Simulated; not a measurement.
# SnY2Au2, a composed functional: a self-consistent calculation at fixed positions

Program: an electronic-structure code (development build), plane waves with its own PAW datasets. The cell is a crystal's, with a point defect. It was generated, and needn't be a real material.

## Input

Lengths are in Å, energies in eV and positions fractional. Keys for the starting density, mixing and convergence are left out.

```yaml
crystal:
  lattice:
    - [2.281335, 3.992678, -0.012529]
    - [-2.367257, 4.042285, 0.047645]
    - [-0.095705, 0.032246, 7.287998]
  atoms:
    - { symbol: Sn, position: [0.315935, 0.350861, 0.974493] }
    - { symbol: "Y", position: [0.008661, 0.983588, 0.25437] }
    - { symbol: "Y", position: [0.99276, 0.005533, 0.750385] }
    - { symbol: Au, position: [0.667081, 0.66504, 0.068865] }
    - { symbol: Au, position: [0.330556, 0.330858, 0.559568] }
kpoints:
  mp_grid: { grid: [5, 5, 3], shift: [0.5, 0.0, 0.5] }
magnetization:
  spin_polarized: false
scf:
  occupations: { method: methfessel_paxton, width: 0.017 }
  lower_state_search: "off"
hamiltonian:
  pseudopotentials: { kind: paw }
  xc: { exchange: r2scan, correlation: pbesol }
basis:
  ecutwfc: 500
```

## Result

- Free energy: -40138.6479 eV per cell, -8027.7296 eV per atom (its zero depends on the PAW datasets)
- Energy extrapolated to zero smearing: -40138.6478 eV per cell
- Valence electrons: 74
- k-points at the start of the run: 38
- Spin: not polarised

Electrons near each atom are the smooth valence density's integral over a sphere (radii in Å: Sn 1.40, Y 1.40, Au 1.40). The spheres may overlap, only waves up to 11 Å⁻¹ are summed, and the values aren't ionic charges.

| Atom | Electrons |
|---|---|
| Sn 1 | 12.45 |
| Y 2 | 8.71 |
| Y 3 | 8.78 |
| Au 4 | 18.00 |
| Au 5 | 17.84 |

Long-wave Fourier components of the smooth valence density, as its integral over the cell times exp(-iG·r), in electrons:

| h k l | d, Å | Re | Im |
|---|---|---|---|
| 0 0 1 | 7.286 | 11.7 | 1.05 |
| 0 1 0 | 4.060 | -6.76 | -7.88 |
| 1 1 0 | 4.017 | -6.17 | 8.84 |
| 1 0 0 | 3.986 | -4.64 | -9.34 |
| 0 0 2 | 3.643 | 15.2 | -16.3 |
| 0 1 1 | 3.588 | 5.58 | 13.6 |
| 1 1 1 | 3.530 | -14.2 | -13.6 |
| 1 0 -1 | 3.524 | -13.7 | 13.0 |
| 0 1 -1 | 3.506 | -16.7 | 14.1 |
| 1 1 -1 | 3.505 | 6.02 | -12.5 |
| 1 0 1 | 3.470 | 6.09 | 12.6 |
| 0 1 2 | 2.748 | -18.3 | -0.37 |
| 1 0 -2 | 2.714 | -22.1 | -14.1 |
| 1 1 2 | 2.710 | -23.1 | 13.3 |

This state isn't known to be the ground state.
